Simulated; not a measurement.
# I2Br4Cs2Ir, a composed functional: a self-consistent calculation at fixed positions

Program: an electronic-structure code (development build), plane waves with its own PAW datasets. The cell is a known structure type with other elements put in, then strained and with its atoms displaced. It was generated, and needn't be a real material.

## Input

Lengths are in Å, energies in eV and positions fractional. Keys for the starting density, mixing and convergence are left out.

```yaml
crystal:
  lattice:
    - [-4.238923, 4.237923, 4.581336]
    - [4.25199, -4.287935, 4.63849]
    - [4.185074, 4.234085, -4.62665]
  atoms:
    - { symbol: I, position: [0.363631, 0.355111, 0.986949] }
    - { symbol: I, position: [0.671002, 0.623349, 0.970583] }
    - { symbol: Br, position: [0.233968, 0.232912, 0.428433] }
    - { symbol: Br, position: [0.21659, 0.811305, 0.990662] }
    - { symbol: Br, position: [0.834033, 0.846348, 0.624493] }
    - { symbol: Br, position: [0.836454, 0.260923, 0.010507] }
    - { symbol: Cs, position: [0.742765, 0.236421, 0.440784] }
    - { symbol: Cs, position: [0.259034, 0.705181, 0.491758] }
    - { symbol: Ir, position: [0.989381, 0.993761, 0.015835] }
kpoints:
  mp_grid: { grid: [2, 2, 2], shift: [0, 0, 0] }
magnetization:
  spin_polarized: false
scf:
  occupations: { method: fermi_dirac }
hamiltonian:
  pseudopotentials: { kind: paw }
  xc: { exchange: pbe, correlation: pbe, exx: { coeff: 0.223 } }
basis:
  ecutwfc: 420
```

## Result

The hybrid ran on the mesh above. Its free energy and density were then corrected to a 3×3×3 mesh, by adding the change that a PBE run showed between the two meshes.

- Free energy: -49461.0565 eV per cell, -5495.6729 eV per atom (its zero depends on the PAW datasets)
- Valence electrons: 97
- k-points at the start of the run: 8
- Spin: not polarised

Electrons near each atom are the smooth valence density's integral over a sphere (radii in Å: I 1.40, Br 1.40, Cs 1.40, Ir 1.40). The spheres may overlap, only waves up to 11 Å⁻¹ are summed, and the values aren't ionic charges.

| Atom | Electrons |
|---|---|
| I 1 | 15.02 |
| I 2 | 15.03 |
| Br 3 | 6.16 |
| Br 4 | 6.14 |
| Br 5 | 6.21 |
| Br 6 | 6.12 |
| Cs 7 | 6.68 |
| Cs 8 | 6.69 |
| Ir 9 | 15.82 |

Long-wave Fourier components of the smooth valence density, as its integral over the cell times exp(-iG·r), in electrons:

| h k l | d, Å | Re | Im |
|---|---|---|---|
| 0 1 -1 | 6.271 | 5.02 | 2.33 |
| 0 1 0 | 6.232 | -0.46 | -2.41 |
| 1 0 -1 | 6.215 | 5.02 | 5.74 |
| 1 0 0 | 6.205 | 5.05 | 1.32 |
| 1 -1 0 | 6.016 | 32.0 | -2.44 |
| 0 0 1 | 5.940 | 33.0 | 1.19 |
| 1 1 -1 | 4.610 | 13.1 | -1.98 |
| 1 -1 1 | 4.236 | 32.3 | -1.22 |
| 1 -1 -1 | 4.218 | 30.2 | -11.8 |
| 0 2 -1 | 3.676 | 16.1 | 3.99 |
| 1 1 -2 | 3.652 | 11.7 | 2.03 |
| 2 0 -1 | 3.642 | 12.3 | 4.10 |
| 1 1 0 | 3.632 | 15.7 | 2.80 |
| 1 -2 1 | 3.531 | -11.4 | -0.27 |

This state isn't known to be the ground state.
